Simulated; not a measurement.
# MgLiGaAu, r2SCAN: a self-consistent calculation at fixed positions

Program: an electronic-structure code (development build), plane waves with its own PAW datasets. The cell is a known structure type with other elements put in, at an estimated volume, with no exact symmetry. It was generated, and needn't be a real material.

## Input

Lengths are in Å, energies in eV and positions fractional. Keys for the starting density, mixing and convergence are left out.

```yaml
crystal:
  lattice:
    - [0.04079986, 3.08252203, 3.03911116]
    - [3.06450816, 0.05232941, 3.02758161]
    - [3.13922033, 3.14570564, -0.02238376]
  atoms:
    - { symbol: Mg, position: [0.543546, 0.46905, 0.520428] }
    - { symbol: Li, position: [0.810942, 0.800055, 0.691524] }
    - { symbol: Ga, position: [0.083527, 0.970151, 0.940301] }
    - { symbol: Au, position: [0.241639, 0.257463, 0.22993] }
kpoints:
  mp_grid: { grid: [5, 5, 5], shift: [0.5, 0.0, 0.0] }
magnetization:
  spin_polarized: false
scf:
  occupations: { method: fermi_dirac, width: 0.0383 }
  lower_state_search: "off"
hamiltonian:
  pseudopotentials: { kind: paw }
  xc: r2scan
basis:
  ecutwfc: 500
```

## Result

- Free energy: -19086.6237 eV per cell, -4771.6559 eV per atom (its zero depends on the PAW datasets)
- Energy extrapolated to zero smearing: -19086.6220 eV per cell
- Valence electrons: 45
- k-points at the start of the run: 63
- Spin: not polarised

Electrons near each atom are the smooth valence density's integral over a sphere (radii in Å: Mg 1.40, Li 1.40, Ga 1.40, Au 1.40). The spheres may overlap, only waves up to 11 Å⁻¹ are summed, and the values aren't ionic charges.

| Atom | Electrons |
|---|---|
| Mg 1 | 9.30 |
| Li 2 | 3.06 |
| Ga 3 | 12.27 |
| Au 4 | 18.19 |

Long-wave Fourier components of the smooth valence density, as its integral over the cell times exp(-iG·r), in electrons:

| h k l | d, Å | Re | Im |
|---|---|---|---|
| 0 0 1 | 3.607 | 2.64 | -6.82 |
| 1 1 1 | 3.572 | -0.01 | 13.3 |
| 1 0 0 | 3.511 | 2.71 | -14.2 |
| 0 1 0 | 3.493 | 2.25 | -10.9 |
| 1 0 1 | 3.086 | 2.05 | -6.33 |
| 0 1 1 | 3.080 | 1.13 | 4.38 |
| 1 1 0 | 3.044 | 2.49 | -2.47 |
| 1 1 2 | 2.222 | 22.1 | 3.13 |
| 1 0 -1 | 2.177 | 19.6 | -8.26 |
| 0 1 -1 | 2.171 | 21.9 | -1.79 |
| 2 1 1 | 2.164 | 20.7 | -5.76 |
| 1 2 1 | 2.153 | 22.1 | 1.30 |
| 1 -1 0 | 2.140 | 20.1 | -6.79 |
| 1 0 2 | 1.881 | 0.25 | 8.88 |

This state isn't known to be the ground state.
